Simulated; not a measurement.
# Pb, a composed functional: a self-consistent calculation at fixed positions

Program: an electronic-structure code (development build), plane waves with its own PAW datasets. The cell is a known structure type with other elements put in, at an estimated volume. It was generated, and needn't be a real material.

## Input

Lengths are in Å, energies in eV and positions fractional. Keys for the starting density, mixing and convergence are left out.

```yaml
crystal:
  lattice:
    - [-2.161847, 2.161847, 1.783455]
    - [2.161847, -2.161847, 1.783455]
    - [2.161847, 2.161847, -1.783455]
  atoms:
    - { symbol: Pb, position: [0.0, 0.0, 0.0] }
kpoints:
  mp_grid: { grid: [6, 6, 6], shift: [0.0, 0.0, 0.0] }
magnetization:
  spin_polarized: false
scf:
  occupations: { method: fermi_dirac }
  lower_state_search: "off"
hamiltonian:
  pseudopotentials: { kind: paw }
  xc: { exchange: rpw86, correlation: pbe }
basis:
  ecutwfc: 420
```

## Result

- Free energy: -11990.4292 eV per cell, -11990.4292 eV per atom (its zero depends on the PAW datasets)
- Energy extrapolated to zero smearing: -11990.4146 eV per cell
- Valence electrons: 14
- k-points at the start of the run: 30
- Spin: not polarised

Electrons near each atom are the smooth valence density's integral over a sphere (radii in Å: Pb 1.40). The spheres may overlap, only waves up to 11 Å⁻¹ are summed, and the values aren't ionic charges.

| Atom | Electrons |
|---|---|
| Pb 1 | 11.94 |

Long-wave Fourier components of the smooth valence density, as its integral over the cell times exp(-iG·r), in electrons:

| h k l | d, Å | Re | Im |
|---|---|---|---|
| 0 0 1 | 3.057 | 7.58 | 0.00 |
| 1 -1 0 | 3.057 | 7.58 | 0.00 |
| 0 1 0 | 2.752 | 6.76 | 0.00 |
| 0 1 -1 | 2.752 | 6.76 | 0.00 |
| 1 0 0 | 2.752 | 6.76 | 0.00 |
| 1 0 -1 | 2.752 | 6.76 | 0.00 |
| 1 -1 1 | 2.162 | 4.84 | 0.00 |
| 1 -1 -1 | 2.162 | 4.84 | 0.00 |
| 1 1 -1 | 1.784 | 3.41 | 0.00 |
| 2 -1 -1 | 1.700 | 3.07 | 0.00 |
| 0 1 1 | 1.700 | 3.07 | 0.00 |
| 0 1 -2 | 1.700 | 3.07 | 0.00 |
| 1 0 1 | 1.700 | 3.07 | 0.00 |
| 1 0 -2 | 1.700 | 3.07 | 0.00 |

This state isn't known to be the ground state.
